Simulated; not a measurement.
# B2N4Li6, r2SCAN: a self-consistent calculation at fixed positions

Program: an electronic-structure code (development build), plane waves with its own PAW datasets. The cell is strained, with displaced atoms. It was generated, and needn't be a real material.

## Input

Lengths are in Å, energies in eV and positions fractional. Keys for the starting density, mixing and convergence are left out.

```yaml
crystal:
  lattice:
    - [4.483189, 0.069956, 0.099556]
    - [0.069956, 4.532451, -0.0254]
    - [0.112757, -0.028768, 5.221351]
  atoms:
    - { symbol: B, position: [0.985633, 0.006436, 0.984489] }
    - { symbol: B, position: [0.479893, 0.494461, 0.489748] }
    - { symbol: "N", position: [0.283237, 0.300046, 0.492914] }
    - { symbol: "N", position: [0.201765, 0.79474, 0.004992] }
    - { symbol: "N", position: [0.697043, 0.699884, 0.493763] }
    - { symbol: "N", position: [0.800231, 0.203158, 0.996339] }
    - { symbol: Li, position: [0.998001, 0.527862, 0.245029] }
    - { symbol: Li, position: [0.008731, 0.505418, 0.750921] }
    - { symbol: Li, position: [0.486433, 0.000734, 0.252084] }
    - { symbol: Li, position: [0.489836, 0.988941, 0.728921] }
    - { symbol: Li, position: [0.981221, 0.00978, 0.485407] }
    - { symbol: Li, position: [0.48358, 0.49779, 0.978905] }
kpoints:
  mp_grid: { grid: [4, 4, 4], shift: [0.0, 0.0, 0.0] }
magnetization:
  spin_polarized: false
scf:
  occupations: { method: fermi_dirac }
  lower_state_search: "off"
hamiltonian:
  pseudopotentials: { kind: paw }
  xc: r2scan
basis:
  ecutwfc: 500
```

## Result

- Free energy: -3093.6071 eV per cell, -257.8006 eV per atom (its zero depends on the PAW datasets)
- Energy extrapolated to zero smearing: -3093.6071 eV per cell
- Valence electrons: 44
- k-points at the start of the run: 36
- Spin: not polarised

Electrons near each atom are the smooth valence density's integral over a sphere (radii in Å: B 1.15, N 1.02, Li 1.40). The spheres may overlap, only waves up to 11 Å⁻¹ are summed, and the values aren't ionic charges.

| Atom | Electrons |
|---|---|
| B 1 | 4.99 |
| B 2 | 4.65 |
| N 3 | 5.30 |
| N 4 | 5.21 |
| N 5 | 5.17 |
| N 6 | 5.35 |
| Li 7 | 3.61 |
| Li 8 | 3.50 |
| Li 9 | 3.47 |
| Li 10 | 3.45 |
| Li 11 | 3.36 |
| Li 12 | 3.57 |

Long-wave Fourier components of the smooth valence density, as its integral over the cell times exp(-iG·r), in electrons:

| h k l | d, Å | Re | Im |
|---|---|---|---|
| 0 0 1 | 5.217 | -0.23 | -0.28 |
| 0 1 0 | 4.531 | -0.21 | 0.37 |
| 1 0 0 | 4.478 | 0.35 | -0.64 |
| 1 0 1 | 3.475 | 3.90 | -0.10 |
| 0 1 -1 | 3.442 | 3.09 | 0.28 |
| 0 1 1 | 3.400 | 3.67 | -0.07 |
| 1 0 -1 | 3.326 | 3.93 | 0.15 |
| 1 1 0 | 3.236 | 0.04 | 0.30 |
| 1 -1 0 | 3.136 | -0.10 | 0.91 |
| 1 1 1 | 2.779 | 12.9 | 0.71 |
| 1 -1 1 | 2.736 | -12.6 | -0.61 |
| 1 1 -1 | 2.722 | 12.2 | 0.02 |
| 1 -1 -1 | 2.643 | -10.9 | -0.24 |
| 0 0 2 | 2.609 | 10.9 | 1.06 |

This state isn't known to be the ground state.
